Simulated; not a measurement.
# Tb2Ag2Sb4, a composed functional: a self-consistent calculation at fixed positions

Program: an electronic-structure code (development build), plane waves with its own PAW datasets. The cell is a known structure type with other elements put in, at an estimated volume. It was generated, and needn't be a real material.

## Input

Lengths are in Å, energies in eV and positions fractional. Keys for the starting density, mixing and convergence are left out.

```yaml
crystal:
  lattice:
    - [4.32649647, 0.0, 0.0]
    - [0.0, 4.32649647, 0.0]
    - [0.0, 0.0, 10.05100445]
  atoms:
    - { symbol: Tb, position: [0.25, 0.25, 0.7448] }
    - { symbol: Tb, position: [0.75, 0.75, 0.2552] }
    - { symbol: Ag, position: [0.75, 0.25, 0.0] }
    - { symbol: Ag, position: [0.25, 0.75, 0.0] }
    - { symbol: Sb, position: [0.75, 0.25, 0.5] }
    - { symbol: Sb, position: [0.25, 0.75, 0.5] }
    - { symbol: Sb, position: [0.25, 0.25, 0.1645] }
    - { symbol: Sb, position: [0.75, 0.75, 0.8355] }
kpoints:
  mp_grid: { grid: [4, 4, 2], shift: [0.5, 0.5, 0.5] }
magnetization:
  spin_polarized: false
scf:
  occupations: { method: fermi_dirac, width: 0.0586 }
  lower_state_search: "off"
hamiltonian:
  pseudopotentials: { kind: paw }
  xc: { exchange: { slater: 0.3, b88: 0.7 }, correlation: pbe }
basis:
  ecutwfc: 420
```

## Result

- Free energy: -60596.4929 eV per cell, -7574.5616 eV per atom (its zero depends on the PAW datasets)
- Energy extrapolated to zero smearing: -60596.0654 eV per cell
- Valence electrons: 136
- k-points at the start of the run: 3
- Spin: not polarised

Electrons near each atom are the smooth valence density's integral over a sphere (radii in Å: Tb 1.40, Ag 1.40, Sb 1.40). The spheres may overlap, only waves up to 11 Å⁻¹ are summed, and the values aren't ionic charges.

| Atom | Electrons |
|---|---|
| Tb 1 | 16.88 |
| Tb 2 | 16.88 |
| Ag 3 | 18.27 |
| Ag 4 | 18.27 |
| Sb 5 | 13.12 |
| Sb 6 | 13.12 |
| Sb 7 | 13.28 |
| Sb 8 | 13.28 |

Long-wave Fourier components of the smooth valence density, as its integral over the cell times exp(-iG·r), in electrons:

| h k l | d, Å | Re | Im |
|---|---|---|---|
| 0 0 1 | 10.051 | 21.4 | 0.00 |
| 0 0 2 | 5.026 | 14.1 | 0.00 |
| 0 1 1 | 3.974 | 9.19 | 0.00 |
| 0 1 -1 | 3.974 | -9.19 | 0.00 |
| 1 0 1 | 3.974 | 9.19 | 0.00 |
| 1 0 -1 | 3.974 | -9.19 | 0.00 |
| 0 0 3 | 3.350 | -8.95 | 0.00 |
| 0 1 2 | 3.279 | -18.4 | 0.00 |
| 0 1 -2 | 3.279 | 18.4 | 0.00 |
| 1 0 2 | 3.279 | -18.4 | 0.00 |
| 1 0 -2 | 3.279 | 18.4 | 0.00 |
| 1 1 0 | 3.059 | 2.06 | 0.00 |
| 1 -1 0 | 3.059 | -2.06 | 0.00 |
| 1 1 1 | 2.927 | -0.76 | 0.00 |

This state isn't known to be the ground state.
